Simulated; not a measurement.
# O6CaBa2W, a composed functional: a self-consistent calculation at fixed positions

Program: an electronic-structure code (development build), plane waves with its own PAW datasets. The cell is strained, with displaced atoms. It was generated, and needn't be a real material.

## Input

Lengths are in Å, energies in eV and positions fractional. Keys for the starting density, mixing and convergence are left out.

```yaml
crystal:
  lattice:
    - [0.000815, 5.719166, -0.01477]
    - [5.869403, 0.000815, 0.01518]
    - [2.924361, 2.870448, -4.021033]
  atoms:
    - { symbol: O, position: [0.272022, 0.204719, 0.024318] }
    - { symbol: O, position: [0.211027, 0.711419, 0.992484] }
    - { symbol: O, position: [0.725129, 0.772051, 0.997201] }
    - { symbol: O, position: [0.777755, 0.276987, 0.01659] }
    - { symbol: Ca, position: [0.498165, 0.484017, 0.987319] }
    - { symbol: Ba, position: [0.721185, 0.234878, 0.507865] }
    - { symbol: Ba, position: [0.266432, 0.768779, 0.470427] }
    - { symbol: W, position: [0.983884, 0.015863, 0.00899] }
    - { symbol: O, position: [0.226048, 0.229125, 0.550957] }
    - { symbol: O, position: [0.763548, 0.747098, 0.48301] }
kpoints:
  mp_grid: { grid: [4, 4, 5], shift: [0.0, 0.0, 0.5] }
magnetization:
  spin_polarized: false
scf:
  occupations: { method: fermi_dirac, width: 0.0284 }
  lower_state_search: "off"
hamiltonian:
  pseudopotentials: { kind: paw }
  xc:
    exchange: { pbe: { weight: 1.0, kappa: 0.541, mu: 0.1622 } }
    correlation: lyp
basis:
  ecutwfc: 420
```

## Result

- Free energy: -27232.9475 eV per cell, -2723.2948 eV per atom (its zero depends on the PAW datasets)
- Energy extrapolated to zero smearing: -27232.9475 eV per cell
- Valence electrons: 80
- k-points at the start of the run: 42
- Spin: not polarised

Electrons near each atom are the smooth valence density's integral over a sphere (radii in Å: O 0.95, Ca 1.40, Ba 1.40, W 1.40). The spheres may overlap, only waves up to 11 Å⁻¹ are summed, and the values aren't ionic charges.

| Atom | Electrons |
|---|---|
| O 1 | 5.76 |
| O 2 | 5.66 |
| O 3 | 5.67 |
| O 4 | 5.77 |
| Ca 5 | 9.58 |
| Ba 6 | 7.45 |
| Ba 7 | 7.46 |
| W 8 | 13.07 |
| O 9 | 5.77 |
| O 10 | 5.77 |

Long-wave Fourier components of the smooth valence density, as the integral over the cell of the density times exp(-iG·r), in electrons:

| h k l | d, Å | Re | Im |
|---|---|---|---|
| 0 1 0 | 4.753 | 4.51 | -1.49 |
| 0 1 1 | 4.729 | 2.70 | -2.89 |
| 1 0 1 | 4.672 | 4.42 | -0.20 |
| 1 0 0 | 4.649 | 2.66 | 0.91 |
| 1 1 1 | 4.097 | 14.8 | 0.10 |
| 1 -1 0 | 4.096 | 15.2 | -0.36 |
| 0 0 1 | 4.021 | 16.5 | -0.59 |
| 0 2 1 | 2.935 | 11.3 | -0.57 |
| 1 -1 1 | 2.880 | 9.07 | 2.19 |
| 1 1 2 | 2.870 | 8.52 | 3.26 |
| 1 1 0 | 2.870 | 9.06 | -0.26 |
| 2 0 1 | 2.860 | 11.2 | 2.16 |
| 1 -1 -1 | 2.859 | 9.43 | -0.06 |
| 1 -2 0 | 2.488 | 6.11 | 1.98 |

This state isn't known to be the ground state.
